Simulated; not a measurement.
# Tm2O8Cr2, r2SCAN: a self-consistent calculation at fixed positions

Program: an electronic-structure code (development build), plane waves with its own PAW datasets. The cell matches entry 1532139 of the Crystallography Open Database, at 1.046 times its volume per atom.

## Input

Lengths are in Å, energies in eV and positions fractional. Keys for the starting density, mixing and convergence are left out.

```yaml
crystal:
  lattice:
    - [-3.569467, 3.569467, 3.137497]
    - [3.569467, -3.569467, 3.137497]
    - [3.569467, 3.569467, -3.137497]
  atoms:
    - { symbol: Tm, position: [0.875, 0.125, 0.75] }
    - { symbol: Tm, position: [0.125, 0.875, 0.25] }
    - { symbol: O, position: [0.634, 0.197, 0.437] }
    - { symbol: O, position: [0.197, 0.26, 0.563] }
    - { symbol: O, position: [0.26, 0.197, 0.063] }
    - { symbol: O, position: [0.197, 0.634, 0.937] }
    - { symbol: O, position: [0.366, 0.803, 0.563] }
    - { symbol: O, position: [0.803, 0.366, 0.063] }
    - { symbol: O, position: [0.74, 0.803, 0.937] }
    - { symbol: O, position: [0.803, 0.74, 0.437] }
    - { symbol: Cr, position: [0.625, 0.375, 0.25] }
    - { symbol: Cr, position: [0.375, 0.625, 0.75] }
kpoints:
  mp_grid: { grid: [4, 4, 4], shift: [0.5, 0.5, 0.5] }
magnetization:
  spin_polarized: false
scf:
  occupations: { method: fermi_dirac }
  lower_state_search: standard
hamiltonian:
  pseudopotentials: { kind: paw }
  xc: r2scan
basis:
  ecutwfc: 500
```

## Result

- Free energy: -37168.3398 eV per cell, -3097.3616 eV per atom (its zero depends on the PAW datasets)
- Energy extrapolated to zero smearing: -37167.9793 eV per cell
- Valence electrons: 122
- k-points at the start of the run: 32 (the crystal's symmetry wasn't imposed)
- Spin: not polarised

Electrons near each atom are the smooth valence density's integral over a sphere (radii in Å: Tm 1.40, O 0.95, Cr 1.40). The spheres may overlap, only waves up to 11 Å⁻¹ are summed, and the values aren't ionic charges.

| Atom | Electrons |
|---|---|
| Tm 1 | 20.89 |
| Tm 2 | 20.89 |
| O 3 | 5.70 |
| O 4 | 5.70 |
| O 5 | 5.70 |
| O 6 | 5.70 |
| O 7 | 5.70 |
| O 8 | 5.70 |
| O 9 | 5.70 |
| O 10 | 5.70 |
| Cr 11 | 15.50 |
| Cr 12 | 15.50 |

Long-wave Fourier components of the smooth valence density, as its integral over the cell times exp(-iG·r), in electrons:

| h k l | d, Å | Re | Im |
|---|---|---|---|
| 0 1 0 | 4.713 | 10.1 | 0.00 |
| 0 1 -1 | 4.713 | -10.1 | 0.00 |
| 1 0 0 | 4.713 | 10.1 | 0.00 |
| 1 0 -1 | 4.713 | 10.1 | 0.00 |
| 1 -1 1 | 3.570 | -60.2 | 0.00 |
| 1 -1 -1 | 3.570 | 60.2 | 0.00 |
| 2 -1 -1 | 2.845 | -1.19 | 0.00 |
| 0 1 1 | 2.845 | -1.19 | 0.00 |
| 0 1 -2 | 2.845 | 1.20 | 0.00 |
| 1 0 1 | 2.845 | 1.20 | 0.00 |
| 1 0 -2 | 2.845 | 1.19 | 0.00 |
| 1 -2 0 | 2.845 | 1.19 | 0.00 |
| 1 -2 1 | 2.845 | 1.20 | 0.00 |
| 2 -1 0 | 2.845 | 1.20 | 0.00 |

This state isn't known to be the ground state.
